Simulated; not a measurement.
# Pd3DyB, PBE: a self-consistent calculation at fixed positions

Program: an electronic-structure code (development build), plane waves with its own PAW datasets. The cell is a known structure type with other elements put in, then strained and with its atoms displaced. It was generated, and needn't be a real material.

## Input

Lengths are in Å, energies in eV and positions fractional. Keys for the starting density, mixing and convergence are left out.

```yaml
crystal:
  lattice:
    - [4.135421, 0.004065, -0.013767]
    - [0.004065, 4.140881, -0.001096]
    - [-0.013767, -0.001096, 4.127713]
  atoms:
    - { symbol: Pd, position: [0.016248, 0.478911, 0.459586] }
    - { symbol: Pd, position: [0.532412, 0.005973, 0.493593] }
    - { symbol: Pd, position: [0.529571, 0.460173, 0.024203] }
    - { symbol: Dy, position: [0.060541, 0.997665, 0.000447] }
    - { symbol: B, position: [0.508707, 0.498785, 0.5471] }
kpoints:
  mp_grid: { grid: [4, 4, 4], shift: [0.0, 0.0, 0.5] }
magnetization:
  spin_polarized: false
scf:
  occupations: { method: fermi_dirac }
  lower_state_search: "off"
hamiltonian:
  pseudopotentials: { kind: paw }
  xc: pbe
basis:
  ecutwfc: 420
```

## Result

- Free energy: -31678.2307 eV per cell, -6335.6461 eV per atom (its zero depends on the PAW datasets)
- Energy extrapolated to zero smearing: -31677.8068 eV per cell
- Valence electrons: 77
- k-points at the start of the run: 32
- Spin: not polarised

Electrons near each atom are the smooth valence density's integral over a sphere (radii in Å: Pd 1.40, Dy 1.40, B 1.15). The spheres may overlap, only waves up to 11 Å⁻¹ are summed, and the values aren't ionic charges.

| Atom | Electrons |
|---|---|
| Pd 1 | 17.69 |
| Pd 2 | 17.70 |
| Pd 3 | 17.75 |
| Dy 4 | 18.10 |
| B 5 | 3.44 |

Long-wave Fourier components of the smooth valence density, as its integral over the cell times exp(-iG·r), in electrons:

| h k l | d, Å | Re | Im |
|---|---|---|---|
| 0 1 0 | 4.141 | -0.29 | -5.72 |
| 1 0 0 | 4.135 | -1.47 | -1.55 |
| 0 0 1 | 4.128 | -0.45 | -5.73 |
| 1 0 -1 | 2.931 | 1.81 | -2.62 |
| 1 1 0 | 2.929 | 1.82 | -1.41 |
| 0 1 -1 | 2.924 | 3.14 | -4.33 |
| 1 -1 0 | 2.923 | 0.78 | -5.14 |
| 0 1 1 | 2.923 | 1.50 | 2.88 |
| 1 0 1 | 2.912 | 1.96 | -4.93 |
| 1 1 -1 | 2.394 | 36.2 | -6.64 |
| 1 -1 -1 | 2.390 | 35.2 | -13.2 |
| 1 1 1 | 2.383 | 36.3 | -3.53 |
| 1 -1 1 | 2.381 | 35.1 | -9.87 |
| 0 2 0 | 2.070 | 31.6 | 5.43 |

This state isn't known to be the ground state.
